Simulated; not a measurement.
# NClSr2, a composed functional: a self-consistent calculation at fixed positions

Program: an electronic-structure code (development build), plane waves with its own PAW datasets. The cell matches entry 1528370 of the Crystallography Open Database, at 1.007 times its volume per atom.

## Input

Lengths are in Å, energies in eV and positions fractional. Keys for the starting density, mixing and convergence are left out.

```yaml
crystal:
  lattice:
    - [1.948951, 3.375675, 0.0]
    - [-1.948951, 3.375675, 0.0]
    - [0.0, -2.25045, 6.982563]
  atoms:
    - { symbol: "N", position: [0.5, 0.5, 0.5] }
    - { symbol: Cl, position: [0.0, 0.0, 0.0] }
    - { symbol: Sr, position: [0.2308, 0.2308, 0.6924] }
    - { symbol: Sr, position: [0.7692, 0.7692, 0.3076] }
kpoints:
  mp_grid: { grid: [5, 5, 3], shift: [0.0, 0.0, 0.5] }
magnetization:
  spin_polarized: false
scf:
  occupations: { method: cold, width: 0.0682 }
  lower_state_search: "off"
hamiltonian:
  pseudopotentials: { kind: paw }
  xc:
    exchange: { pbe: { weight: 1.0, kappa: 0.66, mu: 0.2513 } }
    correlation: pbe
basis:
  ecutwfc: 420
```

## Result

- Free energy: -8593.7690 eV per cell, -2148.4423 eV per atom (its zero depends on the PAW datasets)
- Energy extrapolated to zero smearing: -8593.7690 eV per cell
- Valence electrons: 32
- k-points at the start of the run: 24
- Spin: not polarised

Electrons near each atom are the smooth valence density's integral over a sphere (radii in Å: N 1.02, Cl 1.28, Sr 1.40). The spheres may overlap, only waves up to 11 Å⁻¹ are summed, and the values aren't ionic charges.

| Atom | Electrons |
|---|---|
| N 1 | 4.69 |
| Cl 2 | 6.26 |
| Sr 3 | 8.13 |
| Sr 4 | 8.13 |

Long-wave Fourier components of the smooth valence density, as its integral over the cell times exp(-iG·r), in electrons:

| h k l | d, Å | Re | Im |
|---|---|---|---|
| 0 0 1 | 6.983 | -4.70 | 0.00 |
| 0 0 2 | 3.491 | 0.09 | 0.00 |
| 0 1 0 | 3.333 | 1.38 | 0.00 |
| 1 0 0 | 3.333 | 1.38 | 0.00 |
| 1 1 -1 | 3.333 | 1.38 | 0.00 |
| 0 1 -1 | 3.213 | -2.13 | 0.00 |
| 1 0 -1 | 3.213 | -2.13 | 0.00 |
| 1 1 0 | 3.213 | -2.13 | 0.00 |
| 1 0 1 | 2.837 | 14.4 | 0.00 |
| 0 1 1 | 2.837 | 14.4 | 0.00 |
| 1 1 -2 | 2.837 | 14.4 | 0.00 |
| 0 1 -2 | 2.629 | 4.21 | 0.00 |
| 1 0 -2 | 2.629 | 4.21 | 0.00 |
| 1 1 1 | 2.629 | 4.21 | 0.00 |

This state isn't known to be the ground state.
